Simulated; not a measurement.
# Br2O2Ce2, PBE: a self-consistent calculation at fixed positions

Program: an electronic-structure code (development build), plane waves with its own PAW datasets. The cell is a known structure type with other elements put in, at an estimated volume. It was generated, and needn't be a real material.

## Input

Lengths are in Å, energies in eV and positions fractional. Keys for the starting density, mixing and convergence are left out.

```yaml
crystal:
  lattice:
    - [3.758978, 0.0, 0.0]
    - [0.0, 4.186489, 0.0]
    - [0.0, 0.0, 9.210846]
  atoms:
    - { symbol: Br, position: [0.25, 0.25, 0.16758] }
    - { symbol: Br, position: [0.75, 0.75, 0.83242] }
    - { symbol: O, position: [0.75, 0.75, 0.4679] }
    - { symbol: O, position: [0.25, 0.25, 0.5321] }
    - { symbol: Ce, position: [0.75, 0.25, 0.39341], spin: 1.0 }
    - { symbol: Ce, position: [0.25, 0.75, 0.60659], spin: 1.0 }
kpoints:
  mp_grid: { grid: [5, 4, 2], shift: [0.0, 0.0, 0.0] }
magnetization:
  spin_polarized: true
scf:
  occupations: { method: fermi_dirac }
hamiltonian:
  pseudopotentials: { kind: paw }
  xc: pbe
basis:
  ecutwfc: 420
```

## Result

- Free energy: -19862.4530 eV per cell, -3310.4088 eV per atom (its zero depends on the PAW datasets)
- Energy extrapolated to zero smearing: -19862.2990 eV per cell
- Valence electrons: 50
- k-points at the start of the run: 18
- Spin: collinear
- Total spin moment of the cell: about 1.9 μB

Electrons near each atom are the smooth valence density's integral over a sphere (radii in Å: Br 1.40, O 0.95, Ce 1.40). The spheres may overlap, only waves up to 11 Å⁻¹ are summed, and the values aren't ionic charges. The spin moments are the program's own, from other spheres that don't overlap.

| Atom | Electrons | Spin moment, μB |
|---|---|---|
| Br 1 | 6.16 | -0.01 |
| Br 2 | 6.16 | -0.01 |
| O 3 | 5.81 | -0.01 |
| O 4 | 5.81 | -0.01 |
| Ce 5 | 9.70 | 0.78 |
| Ce 6 | 9.70 | 0.78 |

Long-wave Fourier components of the smooth valence density, as the integral over the cell of the density times exp(-iG·r), in electrons:

| h k l | d, Å | Re | Im |
|---|---|---|---|
| 0 0 1 | 9.211 | -21.7 | 0.00 |
| 0 0 2 | 4.605 | 8.56 | 0.00 |
| 0 1 1 | 3.811 | -13.2 | 0.00 |
| 0 1 -1 | 3.811 | 13.2 | 0.00 |
| 1 0 1 | 3.480 | 2.68 | 0.00 |
| 1 0 -1 | 3.480 | -2.68 | 0.00 |
| 0 1 2 | 3.098 | 0.86 | 0.00 |
| 0 1 -2 | 3.098 | -0.86 | 0.00 |
| 0 0 3 | 3.070 | -9.57 | 0.00 |
| 1 0 2 | 2.912 | -16.8 | 0.00 |
| 1 0 -2 | 2.912 | 16.8 | 0.00 |
| 1 1 0 | 2.797 | -5.39 | 0.00 |
| 1 -1 0 | 2.797 | 5.39 | 0.00 |
| 1 1 1 | 2.676 | 0.12 | 0.00 |

This state isn't known to be the ground state. An open f shell has many self-consistent states, and a run often ends in a higher one.
